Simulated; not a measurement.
# Si2Os2H, a composed functional: a self-consistent calculation at fixed positions

Program: an electronic-structure code (development build), plane waves with its own PAW datasets. The cell is a known structure type with other elements put in, then strained and with its atoms displaced. It was generated, and needn't be a real material.

## Input

Lengths are in Å, energies in eV and positions fractional. Keys for the starting density, mixing and convergence are left out.

```yaml
crystal:
  lattice:
    - [-0.037569, 3.698106, 0.028656]
    - [3.759116, -0.037569, -0.002617]
    - [1.86384, 1.796689, -4.334654]
  atoms:
    - { symbol: Si, position: [0.409207, 0.398075, 0.213242] }
    - { symbol: Si, position: [0.600692, 0.658076, 0.729186] }
    - { symbol: Os, position: [0.76061, 0.240684, 0.536592] }
    - { symbol: Os, position: [0.239891, 0.784072, 0.497599] }
    - { symbol: H, position: [0.956679, 0.014976, 0.95058] }
kpoints:
  mp_grid: { grid: [3, 3, 3], shift: [0, 0, 0] }
magnetization:
  spin_polarized: false
scf:
  occupations: { method: cold, width: 0.0148 }
hamiltonian:
  pseudopotentials: { kind: paw }
  xc: { exchange: pbesol, correlation: pbesol, exx: { coeff: 0.22 } }
basis:
  ecutwfc: 420
```

## Result

The hybrid ran on the mesh above. Its free energy and density were then corrected to a 5×5×4 mesh, by adding the change that a PBEsol run showed between the two meshes.

- Free energy: -23825.5441 eV per cell, -4765.1088 eV per atom (its zero depends on the PAW datasets)
- Valence electrons: 41
- k-points at the start of the run: 14
- Spin: not polarised

Electrons near each atom are the smooth valence density's integral over a sphere (radii in Å: Si 1.40, Os 1.40, H 0.66). The spheres may overlap, only waves up to 11 Å⁻¹ are summed, and the values aren't ionic charges.

| Atom | Electrons |
|---|---|
| Si 1 | 4.73 |
| Si 2 | 6.32 |
| Os 3 | 15.94 |
| Os 4 | 15.99 |
| H 5 | 0.43 |

Long-wave Fourier components of the smooth valence density, as its integral over the cell times exp(-iG·r), in electrons:

| h k l | d, Å | Re | Im |
|---|---|---|---|
| 0 0 1 | 4.347 | -22.9 | 2.88 |
| 0 1 1 | 3.451 | -2.08 | 0.13 |
| 0 1 0 | 3.449 | 1.39 | 0.16 |
| 1 0 0 | 3.421 | -0.62 | 0.27 |
| 1 0 1 | 3.384 | -5.07 | 0.44 |
| 1 -1 0 | 2.663 | -13.6 | -0.72 |
| 1 1 1 | 2.610 | -13.4 | 3.17 |
| 1 0 -1 | 2.298 | 1.65 | 0.02 |
| 0 1 2 | 2.296 | -0.40 | 0.66 |
| 0 1 -1 | 2.294 | -2.35 | -0.43 |
| 1 -1 -1 | 2.283 | 13.2 | 2.31 |
| 1 0 2 | 2.264 | 4.55 | -0.31 |
| 1 -1 1 | 2.259 | 12.1 | -0.12 |
| 1 1 0 | 2.248 | 12.9 | -1.00 |

This state isn't known to be the ground state.
